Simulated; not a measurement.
# MoS2, r2SCAN: a self-consistent calculation at fixed positions

Program: an electronic-structure code (development build), plane waves with its own PAW datasets. The cell is a known structure type with other elements put in, at an estimated volume. It was generated, and needn't be a real material.

## Input

Lengths are in Å, energies in eV and positions fractional. Keys for the starting density, mixing and convergence are left out.

```yaml
crystal:
  lattice:
    - [3.138555, 0.0, 0.0]
    - [-1.569278, 2.718071, 0.0]
    - [0.0, -1.812044, 6.125381]
  atoms:
    - { symbol: Mo, position: [0.0, 0.0, 0.0] }
    - { symbol: S, position: [0.2497, 0.4994, 0.7491] }
    - { symbol: S, position: [0.419, 0.838, 0.257] }
kpoints:
  mp_grid: { grid: [7, 7, 3], shift: [0.0, 0.5, 0.0] }
magnetization:
  spin_polarized: false
scf:
  occupations: { method: fermi_dirac, width: 0.0515 }
  lower_state_search: "off"
hamiltonian:
  pseudopotentials: { kind: paw }
  xc: r2scan
basis:
  ecutwfc: 500
```

## Result

- Free energy: -6782.1096 eV per cell, -2260.7032 eV per atom (its zero depends on the PAW datasets)
- Energy extrapolated to zero smearing: -6782.1096 eV per cell
- Valence electrons: 26
- k-points at the start of the run: 44
- Spin: not polarised

Electrons near each atom are the smooth valence density's integral over a sphere (radii in Å: Mo 1.40, S 1.32). The spheres may overlap, only waves up to 11 Å⁻¹ are summed, and the values aren't ionic charges.

| Atom | Electrons |
|---|---|
| Mo 1 | 13.00 |
| S 2 | 5.56 |
| S 3 | 5.51 |

Long-wave Fourier components of the smooth valence density, as its integral over the cell times exp(-iG·r), in electrons:

| h k l | d, Å | Re | Im |
|---|---|---|---|
| 0 0 1 | 6.125 | 11.6 | 0.01 |
| 0 0 2 | 3.063 | 2.51 | 0.20 |
| 1 0 0 | 2.689 | 4.95 | -3.18 |
| 1 -1 0 | 2.689 | 4.95 | 3.18 |
| 0 1 -1 | 2.689 | 4.95 | 3.18 |
| 1 -1 1 | 2.606 | 5.58 | 1.69 |
| 1 0 -1 | 2.606 | 5.58 | -1.69 |
| 0 1 0 | 2.606 | 5.58 | 1.69 |
| 1 0 1 | 2.339 | 6.38 | 1.33 |
| 0 1 -2 | 2.339 | 6.38 | -1.33 |
| 1 -1 -1 | 2.339 | 6.38 | -1.33 |
| 1 0 -2 | 2.185 | 5.97 | 1.83 |
| 1 -1 2 | 2.185 | 5.97 | -1.83 |
| 0 1 1 | 2.185 | 5.97 | -1.83 |

This state isn't known to be the ground state.
